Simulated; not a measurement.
# CaSb, r2SCAN: a self-consistent calculation at fixed positions

Program: an electronic-structure code (development build), plane waves with its own PAW datasets. The cell is a known structure type with other elements put in, then strained and with its atoms displaced. It was generated, and needn't be a real material.

## Input

Lengths are in Å, energies in eV and positions fractional. Keys for the starting density, mixing and convergence are left out.

```yaml
crystal:
  lattice:
    - [3.818127, -0.006633, -0.046492]
    - [-0.006633, 3.87335, 0.013297]
    - [-0.046492, 0.013297, 3.80657]
  atoms:
    - { symbol: Ca, position: [0.070716, 0.149113, 0.902192] }
    - { symbol: Sb, position: [0.502728, 0.398137, 0.533724] }
kpoints:
  mp_grid: { grid: [5, 5, 5], shift: [0.5, 0.5, 0.0] }
magnetization:
  spin_polarized: false
scf:
  occupations: { method: methfessel_paxton, width: 0.024 }
  lower_state_search: "off"
hamiltonian:
  pseudopotentials: { kind: paw }
  xc: r2scan
basis:
  ecutwfc: 500
```

## Result

- Free energy: -8320.1648 eV per cell, -4160.0824 eV per atom (its zero depends on the PAW datasets)
- Energy extrapolated to zero smearing: -8320.1648 eV per cell
- Valence electrons: 25
- k-points at the start of the run: 63
- Spin: not polarised

Electrons near each atom are the smooth valence density's integral over a sphere (radii in Å: Ca 1.40, Sb 1.40). The spheres may overlap, only waves up to 11 Å⁻¹ are summed, and the values aren't ionic charges.

| Atom | Electrons |
|---|---|
| Ca 1 | 8.80 |
| Sb 2 | 13.36 |

Long-wave Fourier components of the smooth valence density, as its integral over the cell times exp(-iG·r), in electrons:

| h k l | d, Å | Re | Im |
|---|---|---|---|
| 0 1 0 | 3.873 | -4.67 | -12.0 |
| 1 0 0 | 3.817 | -4.62 | -2.70 |
| 0 0 1 | 3.806 | -4.98 | 6.13 |
| 1 0 -1 | 2.728 | 10.5 | -2.83 |
| 0 1 1 | 2.724 | 12.4 | 1.72 |
| 1 -1 0 | 2.723 | 11.0 | -2.51 |
| 1 1 0 | 2.714 | 7.52 | -0.31 |
| 0 1 -1 | 2.705 | 5.40 | 0.99 |
| 1 0 1 | 2.663 | 12.6 | -0.96 |
| 1 -1 -1 | 2.238 | -1.74 | 2.33 |
| 1 1 -1 | 2.223 | -5.95 | -8.77 |
| 1 1 1 | 2.197 | -2.88 | -5.44 |
| 1 -1 1 | 2.192 | -2.22 | 8.60 |
| 0 2 0 | 1.937 | 0.53 | 2.11 |

This state isn't known to be the ground state.
